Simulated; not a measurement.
# Np2Fe4, r2SCAN: a self-consistent calculation at fixed positions

Program: an electronic-structure code (development build), plane waves with its own PAW datasets. The cell matches entry 1522347 of the Crystallography Open Database, at 1.047 times its volume per atom.

## Input

Lengths are in Å, energies in eV and positions fractional. Keys for the starting density, mixing and convergence are left out.

```yaml
crystal:
  lattice:
    - [0.0, 3.627232, 3.627232]
    - [3.627232, 0.0, 3.627232]
    - [3.627232, 3.627232, 0.0]
  atoms:
    - { symbol: Np, position: [0.0, 0.0, 0.0] }
    - { symbol: Np, position: [0.25, 0.25, 0.25] }
    - { symbol: Fe, position: [0.625, 0.625, 0.625] }
    - { symbol: Fe, position: [0.125, 0.625, 0.625] }
    - { symbol: Fe, position: [0.625, 0.625, 0.125] }
    - { symbol: Fe, position: [0.625, 0.125, 0.625] }
kpoints:
  mp_grid: { grid: [4, 4, 4], shift: [0.0, 0.0, 0.0] }
magnetization:
  spin_polarized: false
scf:
  occupations: { method: fermi_dirac }
  lower_state_search: "off"
hamiltonian:
  pseudopotentials: { kind: paw }
  xc: r2scan
basis:
  ecutwfc: 500
```

## Result

- Free energy: -47082.6148 eV per cell, -7847.1025 eV per atom (its zero depends on the PAW datasets)
- Energy extrapolated to zero smearing: -47082.3230 eV per cell
- Valence electrons: 94
- k-points at the start of the run: 8
- Spin: not polarised

Electrons near each atom are the smooth valence density's integral over a sphere (radii in Å: Np 1.40, Fe 1.40). The spheres may overlap, only waves up to 11 Å⁻¹ are summed, and the values aren't ionic charges.

| Atom | Electrons |
|---|---|
| Np 1 | 12.21 |
| Np 2 | 12.21 |
| Fe 3 | 15.87 |
| Fe 4 | 15.87 |
| Fe 5 | 15.87 |
| Fe 6 | 15.87 |

Long-wave Fourier components of the smooth valence density, as the integral over the cell of the density times exp(-iG·r), in electrons:

| h k l | d, Å | Re | Im |
|---|---|---|---|
| 0 0 1 | 4.188 | -9.41 | 9.41 |
| 0 1 0 | 4.188 | -9.41 | 9.41 |
| 1 0 0 | 4.188 | -9.41 | 9.41 |
| 1 1 1 | 4.188 | -9.41 | -9.41 |
| 1 2 1 | 2.565 | 9.78 | 0.00 |
| 2 1 1 | 2.565 | 9.78 | 0.00 |
| 0 1 -1 | 2.565 | 9.78 | 0.00 |
| 1 0 -1 | 2.565 | 9.78 | 0.00 |
| 1 1 2 | 2.565 | 9.78 | 0.00 |
| 1 -1 0 | 2.565 | 9.78 | 0.00 |
| 0 1 2 | 2.187 | 16.3 | 16.3 |
| 0 2 1 | 2.187 | 16.3 | 16.3 |
| 1 0 2 | 2.187 | 16.3 | 16.3 |
| 1 1 -1 | 2.187 | 16.3 | -16.3 |

This state isn't known to be the ground state. Spin polarisation was switched off, and a magnetic state may lie much lower.
